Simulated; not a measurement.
# Co2P2Er, r2SCAN: a self-consistent calculation at fixed positions

Program: an electronic-structure code (development build), plane waves with its own PAW datasets. The cell is a known structure type with other elements put in, at an estimated volume. It was generated, and needn't be a real material.

## Input

Lengths are in Å, energies in eV and positions fractional. Keys for the starting density, mixing and convergence are left out.

```yaml
crystal:
  lattice:
    - [0.0, 3.88439221, 0.0]
    - [3.88439221, 0.0, 0.0]
    - [1.94219611, 1.94219611, -4.66530088]
  atoms:
    - { symbol: Co, position: [0.75, 0.25, 0.5] }
    - { symbol: Co, position: [0.25, 0.75, 0.5] }
    - { symbol: P, position: [0.375, 0.375, 0.25] }
    - { symbol: P, position: [0.625, 0.625, 0.75] }
    - { symbol: Er, position: [0.0, 0.0, 0.0] }
kpoints:
  mp_grid: { grid: [5, 5, 4], shift: [0.0, 0.0, 0.5] }
magnetization:
  spin_polarized: false
scf:
  occupations: { method: gaussian, width: 0.1466 }
  lower_state_search: standard
hamiltonian:
  pseudopotentials: { kind: paw }
  xc: r2scan
basis:
  ecutwfc: 500
```

## Result

- Free energy: -23882.6544 eV per cell, -4776.5309 eV per atom (its zero depends on the PAW datasets)
- Energy extrapolated to zero smearing: -23882.5495 eV per cell
- Valence electrons: 66
- k-points at the start of the run: 50 (the crystal's symmetry wasn't imposed)
- Spin: not polarised

Electrons near each atom are the smooth valence density's integral over a sphere (radii in Å: Co 1.39, P 1.39, Er 1.40). The spheres may overlap, only waves up to 11 Å⁻¹ are summed, and the values aren't ionic charges.

| Atom | Electrons |
|---|---|
| Co 1 | 17.27 |
| Co 2 | 17.27 |
| P 3 | 5.07 |
| P 4 | 5.07 |
| Er 5 | 20.09 |

Long-wave Fourier components of the smooth valence density, as the integral over the cell of the density times exp(-iG·r), in electrons:

| h k l | d, Å | Re | Im |
|---|---|---|---|
| 0 0 1 | 4.665 | -11.7 | 0.00 |
| 0 1 1 | 3.586 | 12.7 | 0.00 |
| 1 0 1 | 3.586 | 12.7 | 0.00 |
| 0 1 0 | 3.586 | 12.7 | 0.00 |
| 1 0 0 | 3.586 | 12.7 | 0.00 |
| 1 1 1 | 2.747 | -7.66 | 0.00 |
| 1 -1 0 | 2.747 | -7.66 | 0.00 |
| 0 1 2 | 2.428 | 13.8 | 0.00 |
| 1 0 2 | 2.428 | 13.8 | 0.00 |
| 0 1 -1 | 2.428 | 13.8 | 0.00 |
| 1 0 -1 | 2.428 | 13.8 | 0.00 |
| 1 1 2 | 2.367 | 34.0 | 0.00 |
| 1 -1 1 | 2.367 | 34.0 | 0.00 |
| 1 -1 -1 | 2.367 | 34.0 | 0.00 |

This state isn't known to be the ground state. Spin polarisation was switched off, and a magnetic state may lie much lower.
